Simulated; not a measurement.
# Re2CuO3, PBE0: a self-consistent calculation at fixed positions

Program: an electronic-structure code (development build), plane waves with its own PAW datasets. The cell is a known structure type with other elements put in, at an estimated volume. It was generated, and needn't be a real material.

## Input

Lengths are in Å, energies in eV and positions fractional. Keys for the starting density, mixing and convergence are left out.

```yaml
crystal:
  lattice:
    - [0.0, 0.0, 2.980147]
    - [0.0, -3.34529, 0.0]
    - [5.424979, 1.672645, -1.490074]
  atoms:
    - { symbol: Re, position: [0.3524, 0.8524, 0.7048] }
    - { symbol: Re, position: [0.6476, 0.1476, 0.2952] }
    - { symbol: Cu, position: [0.0, 0.5, 0.0] }
    - { symbol: O, position: [0.154, 0.654, 0.308] }
    - { symbol: O, position: [0.846, 0.346, 0.692] }
    - { symbol: O, position: [0.0, 0.0, 0.0] }
kpoints:
  mp_grid: { grid: [4, 4, 2], shift: [0, 0, 0] }
magnetization:
  spin_polarized: false
scf:
  occupations: { method: fermi_dirac }
hamiltonian:
  pseudopotentials: { kind: paw }
  xc: pbe0
basis:
  ecutwfc: 420
```

## Result

The hybrid ran on the mesh above. Its free energy and density were then corrected to a 6×6×4 mesh, by adding the change that a PBE run showed between the two meshes.

- Free energy: -30042.3351 eV per cell, -5007.0559 eV per atom (its zero depends on the PAW datasets)
- Valence electrons: 67
- k-points at the start of the run: 20
- Spin: not polarised

Electrons near each atom are the smooth valence density's integral over a sphere (radii in Å: Re 1.40, Cu 1.40, O 0.95). The spheres may overlap, only waves up to 11 Å⁻¹ are summed, and the values aren't ionic charges.

| Atom | Electrons |
|---|---|
| Re 1 | 13.78 |
| Re 2 | 13.78 |
| Cu 3 | 22.50 |
| O 4 | 5.93 |
| O 5 | 5.93 |
| O 6 | 6.12 |

Long-wave Fourier components of the smooth valence density, as its integral over the cell times exp(-iG·r), in electrons:

| h k l | d, Å | Re | Im |
|---|---|---|---|
| 0 0 1 | 5.425 | 12.0 | 0.00 |
| 0 1 0 | 3.197 | -5.16 | 0.00 |
| 0 1 -1 | 3.197 | -5.16 | 0.00 |
| 1 0 0 | 2.874 | 13.9 | 0.00 |
| 1 0 -1 | 2.874 | 13.9 | 0.00 |
| 0 0 2 | 2.712 | -0.30 | 0.00 |
| 0 1 1 | 2.456 | -14.2 | 0.00 |
| 0 1 -2 | 2.456 | -14.2 | 0.00 |
| 1 0 1 | 2.300 | 20.2 | 0.00 |
| 1 0 -2 | 2.300 | 20.3 | 0.00 |
| 1 1 -1 | 2.225 | -26.8 | 0.00 |
| 1 -1 0 | 2.225 | -26.8 | 0.00 |
| 1 1 -2 | 2.059 | -3.59 | 0.00 |
| 1 1 0 | 2.059 | -3.60 | 0.00 |

This state isn't known to be the ground state.
